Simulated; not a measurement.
# H2, PBE: a self-consistent calculation at fixed positions

Program: an electronic-structure code (development build), plane waves with its own PAW datasets. The system is an isolated atom, molecule or cluster in a periodic box.

## Input

Lengths are in Å, energies in eV and positions fractional. Keys for the starting density, mixing and convergence are left out.

```yaml
crystal:
  lattice:
    - [11.680056, 0.0, 0.0]
    - [0.0, 9.181861, 0.0]
    - [0.0, 0.0, 10.248895]
  atoms:
    - { symbol: H, position: [0.121429, 0.486463, 0.931669] }
    - { symbol: H, position: [0.152948, 0.423548, 0.949672] }
kpoints:
  mp_grid: { grid: [1, 1, 1], shift: [0.0, 0.0, 0.0] }
magnetization:
  spin_polarized: false
scf:
  occupations: { method: gaussian, width: 0.014 }
  lower_state_search: "off"
hamiltonian:
  pseudopotentials: { kind: paw }
  xc: pbe
basis:
  ecutwfc: 420
```

## Result

- Free energy: -31.7129 eV per cell, -15.8564 eV per atom (its zero depends on the PAW datasets)
- Energy extrapolated to zero smearing: -31.7129 eV per cell
- Valence electrons: 2
- k-points at the start of the run: 1
- Spin: not polarised

Electrons near each atom are the smooth valence density's integral over a sphere (radii in Å: H 0.66). The spheres may overlap, only waves up to 11 Å⁻¹ are summed, and the values aren't ionic charges.

| Atom | Electrons |
|---|---|
| H 1 | 0.82 |
| H 2 | 0.82 |

Long-wave Fourier components of the smooth valence density, as its integral over the cell times exp(-iG·r), in electrons:

| h k l | d, Å | Re | Im |
|---|---|---|---|
| 1 0 0 | 11.680 | 1.26 | -1.47 |
| 0 0 1 | 10.249 | 1.79 | 0.70 |
| 0 1 0 | 9.182 | -1.81 | -0.53 |
| 1 0 1 | 7.704 | 1.64 | -0.87 |
| 1 0 -1 | 7.704 | 0.61 | -1.76 |
| 1 1 0 | 7.218 | -1.54 | 1.01 |
| 1 -1 0 | 7.218 | -0.74 | 1.64 |
| 0 1 1 | 6.839 | -1.44 | -1.11 |
| 0 1 -1 | 6.839 | -1.79 | 0.16 |
| 1 1 1 | 5.902 | -1.74 | 0.36 |
| 1 1 -1 | 5.902 | -1.02 | 1.44 |
| 1 -1 1 | 5.902 | -1.23 | 1.20 |
| 1 -1 -1 | 5.902 | -0.09 | 1.75 |
| 2 0 0 | 5.840 | -0.27 | -1.73 |

This state isn't known to be the ground state.
